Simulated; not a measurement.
# Nb2PbBa3O9, a composed functional: a self-consistent calculation at fixed positions

Program: an electronic-structure code (development build), plane waves with its own PAW datasets. The cell is a known structure type with other elements put in, at an estimated volume. It was generated, and needn't be a real material.

## Input

Lengths are in Å, energies in eV and positions fractional. Keys for the starting density, mixing and convergence are left out.

```yaml
crystal:
  lattice:
    - [2.98834, 5.175943, 0.0]
    - [-2.98833, 5.175943, 0.0]
    - [0.0, 0.0, 7.34546]
  atoms:
    - { symbol: Nb, position: [0.3333, 0.3334, 0.174] }
    - { symbol: Nb, position: [0.6667, 0.6666, 0.826] }
    - { symbol: Pb, position: [0.0, 0.0, 0.5] }
    - { symbol: Ba, position: [0.0, 0.0, 0.0] }
    - { symbol: Ba, position: [0.3333, 0.3334, 0.6659] }
    - { symbol: Ba, position: [0.6667, 0.6666, 0.3341] }
    - { symbol: O, position: [0.5, 0.5, 0.0] }
    - { symbol: O, position: [0.0, 0.5, 0.0] }
    - { symbol: O, position: [0.5, 0.0, 0.0] }
    - { symbol: O, position: [0.1732, 0.1732, 0.3216] }
    - { symbol: O, position: [0.6536, 0.1732, 0.3216] }
    - { symbol: O, position: [0.1732, 0.6536, 0.3216] }
    - { symbol: O, position: [0.3464, 0.8268, 0.6784] }
    - { symbol: O, position: [0.8268, 0.8268, 0.6784] }
    - { symbol: O, position: [0.8268, 0.3464, 0.6784] }
kpoints:
  mp_grid: { grid: [4, 4, 3], shift: [0.0, 0.0, 0.5] }
magnetization:
  spin_polarized: false
scf:
  occupations: { method: fermi_dirac }
  lower_state_search: "off"
hamiltonian:
  pseudopotentials: { kind: paw }
  xc: { exchange: slater, correlation: pbe }
basis:
  ecutwfc: 420
```

## Result

- Free energy: -42388.8440 eV per cell, -2825.9229 eV per atom (its zero depends on the PAW datasets)
- Energy extrapolated to zero smearing: -42388.7951 eV per cell
- Valence electrons: 124
- k-points at the start of the run: 17
- Spin: not polarised

Electrons near each atom are the smooth valence density's integral over a sphere (radii in Å: Nb 1.40, Pb 1.40, Ba 1.40, O 0.95). The spheres may overlap, only waves up to 11 Å⁻¹ are summed, and the values aren't ionic charges.

| Atom | Electrons |
|---|---|
| Nb 1 | 11.76 |
| Nb 2 | 11.76 |
| Pb 3 | 12.36 |
| Ba 4 | 7.32 |
| Ba 5 | 7.31 |
| Ba 6 | 7.31 |
| O 7 | 5.58 |
| O 8 | 5.58 |
| O 9 | 5.58 |
| O 10 | 5.62 |
| O 11 | 5.62 |
| O 12 | 5.62 |
| O 13 | 5.62 |
| O 14 | 5.62 |
| O 15 | 5.62 |

Long-wave Fourier components of the smooth valence density, as its integral over the cell times exp(-iG·r), in electrons:

| h k l | d, Å | Re | Im |
|---|---|---|---|
| 0 0 1 | 7.346 | 0.30 | 0.00 |
| 1 1 0 | 5.176 | -0.53 | 0.00 |
| 1 0 0 | 5.176 | -0.53 | 0.00 |
| 0 1 0 | 5.176 | -0.54 | 0.00 |
| 1 0 1 | 4.231 | -26.8 | 0.00 |
| 1 0 -1 | 4.231 | 1.88 | 0.00 |
| 1 1 1 | 4.231 | 1.88 | 0.00 |
| 1 1 -1 | 4.231 | -26.8 | 0.00 |
| 0 1 1 | 4.231 | -26.8 | 0.00 |
| 0 1 -1 | 4.231 | 1.87 | 0.00 |
| 0 0 2 | 3.673 | -3.90 | 0.00 |
| 1 0 2 | 2.995 | 2.17 | 0.00 |
| 1 0 -2 | 2.995 | 17.7 | 0.00 |
| 1 1 2 | 2.995 | 17.7 | 0.00 |

This state isn't known to be the ground state.
